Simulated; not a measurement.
# Zn2, r2SCAN: a self-consistent calculation at fixed positions

Program: an electronic-structure code (development build), plane waves with its own PAW datasets. The cell is a known structure type with other elements put in, at an estimated volume. It was generated, and needn't be a real material.

## Input

Lengths are in Å, energies in eV and positions fractional. Keys for the starting density, mixing and convergence are left out.

```yaml
crystal:
  lattice:
    - [1.241106, 2.149659, 0.0]
    - [-1.241106, 2.149659, 0.0]
    - [0.0, 0.0, 4.681147]
  atoms:
    - { symbol: Zn, position: [0.33333, 0.33334, 0.25] }
    - { symbol: Zn, position: [0.66666, 0.66667, 0.75] }
kpoints:
  mp_grid: { grid: [8, 8, 4], shift: [0.0, 0.0, 0.0] }
magnetization:
  spin_polarized: false
scf:
  occupations: { method: methfessel_paxton, width: 0.0219 }
  lower_state_search: "off"
hamiltonian:
  pseudopotentials: { kind: paw }
  xc: r2scan
basis:
  ecutwfc: 500
```

## Result

- Free energy: -6651.0815 eV per cell, -3325.5407 eV per atom (its zero depends on the PAW datasets)
- Energy extrapolated to zero smearing: -6651.0815 eV per cell
- Valence electrons: 24
- k-points at the start of the run: 30
- Spin: not polarised

Electrons near each atom are the smooth valence density's integral over a sphere (radii in Å: Zn 1.40). The spheres may overlap, only waves up to 11 Å⁻¹ are summed, and the values aren't ionic charges.

| Atom | Electrons |
|---|---|
| Zn 1 | 11.71 |
| Zn 2 | 11.71 |

Long-wave Fourier components of the smooth valence density, as its integral over the cell times exp(-iG·r), in electrons:

| h k l | d, Å | Re | Im |
|---|---|---|---|
| 0 0 2 | 2.341 | -14.5 | 0.00 |
| 1 1 0 | 2.150 | -6.72 | 0.00 |
| 0 1 0 | 2.150 | -6.72 | 0.00 |
| 1 0 0 | 2.150 | -6.72 | 0.00 |
| 1 1 1 | 1.954 | 10.7 | 0.00 |
| 1 1 -1 | 1.954 | -10.7 | 0.00 |
| 0 1 1 | 1.954 | -10.7 | 0.00 |
| 0 1 -1 | 1.954 | 10.7 | 0.00 |
| 1 0 1 | 1.954 | -10.7 | 0.00 |
| 1 0 -1 | 1.954 | 10.7 | 0.00 |
| 1 1 2 | 1.583 | 5.13 | 0.00 |
| 1 1 -2 | 1.583 | 5.13 | 0.00 |
| 0 1 2 | 1.583 | 5.13 | 0.00 |
| 0 1 -2 | 1.583 | 5.13 | 0.00 |

This state isn't known to be the ground state.
